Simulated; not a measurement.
# Ge2Zn2P4, r2SCAN: a self-consistent calculation at fixed positions

Program: an electronic-structure code (development build), plane waves with its own PAW datasets. The cell is a slab in vacuum. It was generated, and needn't be a real material.

## Input

Lengths are in Å, energies in eV and positions fractional. Keys for the starting density, mixing and convergence are left out.

```yaml
crystal:
  lattice:
    - [6.593282, 0.0, 0.0]
    - [-0.030084, 7.625604, 0.0]
    - [0.0, 0.0, 14.525767]
  atoms:
    - { symbol: Ge, position: [0.262154, 0.145219, 0.138516] }
    - { symbol: Ge, position: [0.73447, 0.926139, 0.137557] }
    - { symbol: Zn, position: [0.252775, 0.661287, 0.140379] }
    - { symbol: Zn, position: [0.731445, 0.400393, 0.127784] }
    - { symbol: P, position: [0.894821, 0.160779, 0.073213] }
    - { symbol: P, position: [0.407244, 0.446316, 0.078919] }
    - { symbol: P, position: [0.914315, 0.63205, 0.062209] }
    - { symbol: P, position: [0.41155, 0.915006, 0.072892] }
kpoints:
  mp_grid: { grid: [3, 3, 1], shift: [0.0, 0.5, 0.0] }
magnetization:
  spin_polarized: false
scf:
  occupations: { method: fermi_dirac }
  lower_state_search: "off"
hamiltonian:
  pseudopotentials: { kind: paw }
  xc: r2scan
basis:
  ecutwfc: 500
```

## Result

- Free energy: -18288.8831 eV per cell, -2286.1104 eV per atom (its zero depends on the PAW datasets)
- Energy extrapolated to zero smearing: -18288.8165 eV per cell
- Valence electrons: 72
- k-points at the start of the run: 5
- Spin: not polarised

Electrons near each atom are the smooth valence density's integral over a sphere (radii in Å: Ge 1.40, Zn 1.40, P 1.39). The spheres may overlap, only waves up to 11 Å⁻¹ are summed, and the values aren't ionic charges.

| Atom | Electrons |
|---|---|
| Ge 1 | 12.79 |
| Ge 2 | 12.87 |
| Zn 3 | 11.41 |
| Zn 4 | 11.47 |
| P 5 | 4.42 |
| P 6 | 4.48 |
| P 7 | 4.16 |
| P 8 | 4.51 |

Long-wave Fourier components of the smooth valence density, as its integral over the cell times exp(-iG·r), in electrons:

| h k l | d, Å | Re | Im |
|---|---|---|---|
| 0 0 1 | 14.526 | 50.7 | -46.7 |
| 0 1 0 | 7.626 | 3.50 | -1.22 |
| 0 0 2 | 7.263 | 3.79 | -60.7 |
| 0 1 1 | 6.752 | 0.70 | -4.26 |
| 0 1 -1 | 6.752 | 2.55 | 2.36 |
| 1 0 0 | 6.593 | -3.77 | 0.14 |
| 1 0 1 | 6.004 | -3.11 | 3.94 |
| 1 0 -1 | 6.004 | -1.58 | -2.14 |
| 0 1 2 | 5.259 | -3.69 | -3.61 |
| 0 1 -2 | 5.259 | -0.54 | 3.21 |
| 1 -1 0 | 4.997 | -1.55 | 0.52 |
| 1 1 0 | 4.978 | -0.08 | 0.84 |
| 1 0 2 | 4.882 | 0.81 | 5.99 |
| 1 0 -2 | 4.882 | 0.75 | -1.73 |

This state isn't known to be the ground state.
